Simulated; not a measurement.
# Pd3Tm, HSE06: a self-consistent calculation at fixed positions

Program: an electronic-structure code (development build), plane waves with its own PAW datasets. The cell is a known structure type with other elements put in, at an estimated volume. It was generated, and needn't be a real material.

## Input

Lengths are in Å, energies in eV and positions fractional. Keys for the starting density, mixing and convergence are left out.

```yaml
crystal:
  lattice:
    - [4.028084, 0.0, 0.0]
    - [0.0, 4.028084, 0.0]
    - [0.0, 0.0, 4.028084]
  atoms:
    - { symbol: Pd, position: [0.0, 0.5, 0.5] }
    - { symbol: Pd, position: [0.5, 0.0, 0.5] }
    - { symbol: Pd, position: [0.5, 0.5, 0.0] }
    - { symbol: Tm, position: [0.0, 0.0, 0.0] }
kpoints:
  mp_grid: { grid: [3, 3, 3], shift: [0, 0, 0] }
magnetization:
  spin_polarized: false
scf:
  occupations: { method: cold, width: 0.1891 }
hamiltonian:
  pseudopotentials: { kind: paw }
  xc: hse06
basis:
  ecutwfc: 420
```

## Result

The hybrid ran on the mesh above. Its free energy and density were then corrected to a 5×5×5 mesh, by adding the change that a PBE run showed between the two meshes.

- Free energy: -33838.0743 eV per cell, -8459.5186 eV per atom (its zero depends on the PAW datasets)
- Valence electrons: 77
- Spin: not polarised

Electrons near each atom are the smooth valence density's integral over a sphere (radii in Å: Pd 1.40, Tm 1.40). The spheres may overlap, only waves up to 11 Å⁻¹ are summed, and the values aren't ionic charges.

| Atom | Electrons |
|---|---|
| Pd 1 | 17.46 |
| Pd 2 | 17.45 |
| Pd 3 | 17.45 |
| Tm 4 | 20.86 |

Long-wave Fourier components of the smooth valence density, as its integral over the cell times exp(-iG·r), in electrons:

| h k l | d, Å | Re | Im |
|---|---|---|---|
| 0 0 1 | 4.028 | 3.93 | 0.00 |
| 0 1 0 | 4.028 | 3.93 | 0.00 |
| 1 0 0 | 4.028 | 3.96 | 0.00 |
| 0 1 1 | 2.848 | 3.91 | 0.00 |
| 0 1 -1 | 2.848 | 3.91 | 0.00 |
| 1 0 1 | 2.848 | 3.91 | 0.00 |
| 1 0 -1 | 2.848 | 3.91 | 0.00 |
| 1 1 0 | 2.848 | 3.91 | 0.00 |
| 1 -1 0 | 2.848 | 3.91 | 0.00 |
| 1 1 1 | 2.326 | 40.4 | 0.00 |
| 1 1 -1 | 2.326 | 40.4 | 0.00 |
| 1 -1 1 | 2.326 | 40.4 | 0.00 |
| 1 -1 -1 | 2.326 | 40.4 | 0.00 |
| 0 0 2 | 2.014 | 34.0 | 0.00 |

This state isn't known to be the ground state.
